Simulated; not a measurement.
# Y2Ir4, LDA with spin-orbit coupling: a self-consistent calculation at fixed positions

Program: an electronic-structure code (development build), plane waves with its own PAW datasets. The cell is a known structure type with other elements put in, then strained and with its atoms displaced. It was generated, and needn't be a real material.

## Input

Lengths are in Å, energies in eV and positions fractional. Keys for the starting density, mixing and convergence are left out.

```yaml
crystal:
  lattice:
    - [0.014689, 3.765912, 3.863692]
    - [3.801134, -0.050254, 3.928635]
    - [3.84974, 3.879461, -0.09886]
  atoms:
    - { symbol: "Y", position: [0.012739, 0.977641, 0.022425] }
    - { symbol: "Y", position: [0.264164, 0.238813, 0.244867] }
    - { symbol: Ir, position: [0.626804, 0.679122, 0.597552], spin: 1, spin_axis: [0.70427, 0.7097, -0.01809] }
    - { symbol: Ir, position: [0.104868, 0.654501, 0.613966], spin: 1, spin_axis: [0.70427, 0.7097, -0.01809] }
    - { symbol: Ir, position: [0.636055, 0.615007, 0.143027], spin: 1, spin_axis: [0.70427, 0.7097, -0.01809] }
    - { symbol: Ir, position: [0.616569, 0.096699, 0.617159], spin: 1, spin_axis: [0.70427, 0.7097, -0.01809] }
kpoints:
  mp_grid: { grid: [4, 4, 4], shift: [0.5, 0.0, 0.0] }
magnetization:
  noncollinear: true
  spin_orbit: true
scf:
  occupations: { method: fermi_dirac }
hamiltonian:
  pseudopotentials: { kind: paw_fr }
  xc: lda
basis:
  ecutwfc: 420
```

## Result

- Free energy: -54271.5749 eV per cell, -9045.2625 eV per atom (its zero depends on the PAW datasets)
- Energy extrapolated to zero smearing: -54271.4945 eV per cell
- Valence electrons: 90
- k-points at the start of the run: 64
- Spin: spinor wavefunctions, with every site's spin moment under 0.01 μB

Electrons near each atom are the smooth valence density's integral over a sphere (radii in Å: Y 1.40, Ir 1.40). The spheres may overlap, only waves up to 11 Å⁻¹ are summed, and the values aren't ionic charges.

| Atom | Electrons |
|---|---|
| Y 1 | 8.93 |
| Y 2 | 8.91 |
| Ir 3 | 16.21 |
| Ir 4 | 16.04 |
| Ir 5 | 15.94 |
| Ir 6 | 16.18 |

Long-wave Fourier components of the smooth valence density, as its integral over the cell times exp(-iG·r), in electrons:

| h k l | d, Å | Re | Im |
|---|---|---|---|
| 0 0 1 | 4.567 | -14.8 | 6.22 |
| 0 1 0 | 4.491 | -4.24 | 17.6 |
| 1 1 1 | 4.417 | -7.76 | -14.6 |
| 1 0 0 | 4.393 | -10.4 | 11.9 |
| 1 1 0 | 3.943 | -6.44 | 0.93 |
| 1 0 1 | 3.845 | 2.90 | -1.28 |
| 0 1 1 | 3.818 | -5.49 | -0.74 |
| 0 1 -1 | 2.812 | 8.06 | -8.18 |
| 1 0 -1 | 2.754 | 9.08 | -2.84 |
| 1 2 1 | 2.732 | 11.1 | -0.91 |
| 1 1 2 | 2.731 | 8.77 | 4.96 |
| 2 1 1 | 2.697 | 8.52 | 0.61 |
| 1 -1 0 | 2.687 | 8.74 | -1.67 |
| 1 1 -1 | 2.402 | 18.6 | -10.9 |

This state isn't known to be the ground state.
